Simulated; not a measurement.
# Nd4S8Cu4, a composed functional: a self-consistent calculation at fixed positions

Program: an electronic-structure code (development build), plane waves with its own PAW datasets. The cell is strained, with displaced atoms. It was generated, and needn't be a real material.

## Input

Lengths are in Å, energies in eV and positions fractional. Keys for the starting density, mixing and convergence are left out.

```yaml
crystal:
  lattice:
    - [6.419007, 0.023336, -0.031579]
    - [0.025682, 6.945233, 0.01383]
    - [-1.030676, 0.009386, 6.562208]
  atoms:
    - { symbol: Nd, position: [0.795433, 0.044366, 0.197857] }
    - { symbol: Nd, position: [0.19431, 0.55618, 0.311272] }
    - { symbol: Nd, position: [0.201259, 0.947903, 0.798198] }
    - { symbol: Nd, position: [0.801612, 0.453486, 0.708916] }
    - { symbol: S, position: [0.407141, 0.626852, 0.718574] }
    - { symbol: S, position: [0.584921, 0.112832, 0.786393] }
    - { symbol: S, position: [0.586109, 0.383451, 0.277113] }
    - { symbol: S, position: [0.414721, 0.886299, 0.220821] }
    - { symbol: Cu, position: [0.415752, 0.155758, 0.426779] }
    - { symbol: Cu, position: [0.578117, 0.652115, 0.05649] }
    - { symbol: Cu, position: [0.587978, 0.852321, 0.562158] }
    - { symbol: Cu, position: [0.413071, 0.347282, 0.941255] }
    - { symbol: S, position: [0.086542, 0.230441, 0.499258] }
    - { symbol: S, position: [0.925515, 0.727628, 3.3e-05] }
    - { symbol: S, position: [0.908799, 0.767094, 0.503491] }
    - { symbol: S, position: [0.079145, 0.286426, 0.998001] }
kpoints:
  mp_grid: { grid: [3, 3, 3], shift: [0.5, 0.5, 0.0] }
magnetization:
  spin_polarized: false
scf:
  occupations: { method: gaussian, width: 0.0209 }
  lower_state_search: standard
hamiltonian:
  pseudopotentials: { kind: paw }
  xc: { exchange: r2scan, correlation: pbe }
total_charge: 1
basis:
  ecutwfc: 500
```

## Result

- Free energy: -63172.6228 eV per cell, -3948.2889 eV per atom (its zero depends on the PAW datasets)
- Energy extrapolated to zero smearing: -63172.6192 eV per cell
- Valence electrons: 179
- k-points at the start of the run: 14
- Spin: not polarised

Electrons near each atom are the smooth valence density's integral over a sphere (radii in Å: Nd 1.40, S 1.32, Cu 1.40). The spheres may overlap, only waves up to 11 Å⁻¹ are summed, and the values aren't ionic charges.

| Atom | Electrons |
|---|---|
| Nd 1 | 11.50 |
| Nd 2 | 11.49 |
| Nd 3 | 11.50 |
| Nd 4 | 11.51 |
| S 5 | 5.57 |
| S 6 | 5.54 |
| S 7 | 5.55 |
| S 8 | 5.56 |
| Cu 9 | 18.82 |
| Cu 10 | 18.77 |
| Cu 11 | 18.87 |
| Cu 12 | 18.79 |
| S 13 | 5.51 |
| S 14 | 5.52 |
| S 15 | 5.56 |
| S 16 | 5.51 |

Long-wave Fourier components of the smooth valence density, as its integral over the cell times exp(-iG·r), in electrons:

| h k l | d, Å | Re | Im |
|---|---|---|---|
| 0 1 0 | 6.945 | -0.08 | 0.99 |
| 0 0 1 | 6.557 | 0.99 | -0.26 |
| 1 0 0 | 6.336 | -46.6 | -0.53 |
| 1 0 -1 | 4.971 | -0.51 | -1.32 |
| 0 1 1 | 4.777 | -26.0 | -1.43 |
| 0 1 -1 | 4.758 | -22.6 | 0.29 |
| 1 1 0 | 4.699 | -20.4 | 1.75 |
| 1 -1 0 | 4.663 | 17.4 | 0.49 |
| 1 0 1 | 4.231 | -1.91 | 1.26 |
| 1 1 -1 | 4.048 | 10.9 | -1.56 |
| 1 -1 -1 | 4.037 | 13.1 | -0.30 |
| 1 1 1 | 3.626 | 45.5 | -0.48 |
| 1 -1 1 | 3.600 | 41.2 | -0.20 |
| 0 2 0 | 3.473 | -7.26 | 0.78 |

This state isn't known to be the ground state.
